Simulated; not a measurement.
# CdN2Be2, PBEsol: a self-consistent calculation at fixed positions

Program: an electronic-structure code (development build), plane waves with its own PAW datasets. The cell is a known structure type with other elements put in, then strained and with its atoms displaced. It was generated, and needn't be a real material.

## Input

Lengths are in Å, energies in eV and positions fractional. Keys for the starting density, mixing and convergence are left out.

```yaml
crystal:
  lattice:
    - [3.337047, 3.419819, -0.04457]
    - [3.36286, -3.445287, 0.008385]
    - [0.017519, 0.025295, -3.254486]
  atoms:
    - { symbol: Cd, position: [0.992738, 0.973536, 0.022038] }
    - { symbol: "N", position: [0.262407, 0.773753, 0.008745] }
    - { symbol: "N", position: [0.766378, 0.256963, 0.964169] }
    - { symbol: Be, position: [0.227433, 0.2502, 0.523845] }
    - { symbol: Be, position: [0.747125, 0.76395, 0.488282] }
kpoints:
  mp_grid: { grid: [4, 4, 6], shift: [0.0, 0.5, 0.0] }
magnetization:
  spin_polarized: false
scf:
  occupations: { method: fermi_dirac, width: 0.1025 }
  lower_state_search: "off"
hamiltonian:
  pseudopotentials: { kind: paw }
  xc: pbesol
basis:
  ecutwfc: 420
```

## Result

- Free energy: -9107.1229 eV per cell, -1821.4246 eV per atom (its zero depends on the PAW datasets)
- Energy extrapolated to zero smearing: -9107.0798 eV per cell
- Valence electrons: 34
- k-points at the start of the run: 48
- Spin: not polarised

Electrons near each atom are the smooth valence density's integral over a sphere (radii in Å: Cd 1.40, N 1.02, Be 1.31). The spheres may overlap, only waves up to 11 Å⁻¹ are summed, and the values aren't ionic charges.

| Atom | Electrons |
|---|---|
| Cd 1 | 20.63 |
| N 2 | 4.96 |
| N 3 | 4.65 |
| Be 4 | 1.21 |
| Be 5 | 1.43 |

Long-wave Fourier components of the smooth valence density, as its integral over the cell times exp(-iG·r), in electrons:

| h k l | d, Å | Re | Im |
|---|---|---|---|
| 0 1 0 | 4.813 | 17.0 | 2.74 |
| 1 0 0 | 4.776 | 16.9 | 0.80 |
| 1 -1 0 | 3.432 | 8.00 | -1.64 |
| 1 1 0 | 3.350 | 20.2 | 1.64 |
| 0 0 1 | 3.254 | 20.1 | -1.33 |
| 1 0 1 | 2.713 | 11.4 | -1.18 |
| 0 1 -1 | 2.700 | 11.0 | 3.83 |
| 0 1 1 | 2.692 | 13.4 | 0.34 |
| 1 0 -1 | 2.666 | 12.6 | 2.05 |
| 0 2 0 | 2.406 | 5.20 | 4.75 |
| 2 0 0 | 2.388 | 5.74 | 2.00 |
| 1 -1 1 | 2.380 | 5.35 | -3.36 |
| 1 1 1 | 2.347 | 15.9 | 0.28 |
| 1 -1 -1 | 2.343 | 5.78 | 0.60 |

This state isn't known to be the ground state.
